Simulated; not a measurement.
# O5Al3Bi, PBE: a self-consistent calculation at fixed positions

Program: an electronic-structure code (development build), plane waves with its own PAW datasets. The system is an isolated atom, molecule or cluster in a periodic box.

## Input

Lengths are in Å, energies in eV and positions fractional. Keys for the starting density, mixing and convergence are left out.

```yaml
crystal:
  lattice:
    - [14.269195, 0.0, 0.0]
    - [0.0, 11.914226, 0.0]
    - [0.0, 0.0, 13.200311]
  atoms:
    - { symbol: O, position: [0.408042023, 0.47583979, 0.541965648] }
    - { symbol: Al, position: [0.351878808, 0.604940843, 0.587017902] }
    - { symbol: O, position: [0.453614445, 0.661335846, 0.670464466] }
    - { symbol: Bi, position: [0.39880606, 0.494954649, 0.371621937] }
    - { symbol: O, position: [0.282771471, 0.546456482, 0.694331362] }
    - { symbol: O, position: [0.546658272, 0.439134312, 0.410607948] }
    - { symbol: Al, position: [0.615911964, 0.500303026, 0.305668638] }
    - { symbol: O, position: [0.717228529, 0.553290162, 0.383959431] }
    - { symbol: Al, position: [0.492136116, 0.338664154, 0.520876527] }
kpoints:
  mp_grid: { grid: [1, 1, 1], shift: [0.0, 0.0, 0.0] }
magnetization:
  spin_polarized: false
scf:
  occupations: { method: fermi_dirac }
  lower_state_search: "off"
hamiltonian:
  pseudopotentials: { kind: paw }
  xc: pbe
basis:
  ecutwfc: 420
```

## Result

- Free energy: -16834.2420 eV per cell, -1870.4713 eV per atom (its zero depends on the PAW datasets)
- Energy extrapolated to zero smearing: -16833.9524 eV per cell
- Valence electrons: 54
- k-points at the start of the run: 1
- Spin: not polarised

Electrons near each atom are the smooth valence density's integral over a sphere (radii in Å: O 0.95, Al 1.40, Bi 1.40). The spheres may overlap, only waves up to 11 Å⁻¹ are summed, and the values aren't ionic charges.

| Atom | Electrons |
|---|---|
| O 1 | 5.64 |
| Al 2 | 2.75 |
| O 3 | 5.32 |
| Bi 4 | 12.71 |
| O 5 | 5.36 |
| O 6 | 5.63 |
| Al 7 | 2.35 |
| O 8 | 5.37 |
| Al 9 | 1.88 |

Long-wave Fourier components of the smooth valence density, as its integral over the cell times exp(-iG·r), in electrons:

| h k l | d, Å | Re | Im |
|---|---|---|---|
| 1 0 0 | 14.269 | -36.6 | -12.1 |
| 0 0 1 | 13.200 | -35.9 | -5.36 |
| 0 1 0 | 11.914 | -46.1 | 4.78 |
| 1 0 1 | 9.690 | 34.9 | 11.5 |
| 1 0 -1 | 9.690 | 16.0 | 1.90 |
| 1 1 0 | 9.145 | 32.3 | 9.23 |
| 1 -1 0 | 9.145 | 28.4 | 11.9 |
| 0 1 1 | 8.845 | 24.3 | 7.00 |
| 0 1 -1 | 8.845 | 37.3 | -8.29 |
| 1 1 1 | 7.518 | -24.0 | -9.59 |
| 1 1 -1 | 7.518 | -19.6 | -4.51 |
| 1 -1 1 | 7.518 | -34.5 | -16.0 |
| 1 -1 -1 | 7.518 | -7.70 | 6.52 |
| 2 0 0 | 7.135 | 6.89 | 17.8 |

This state isn't known to be the ground state.
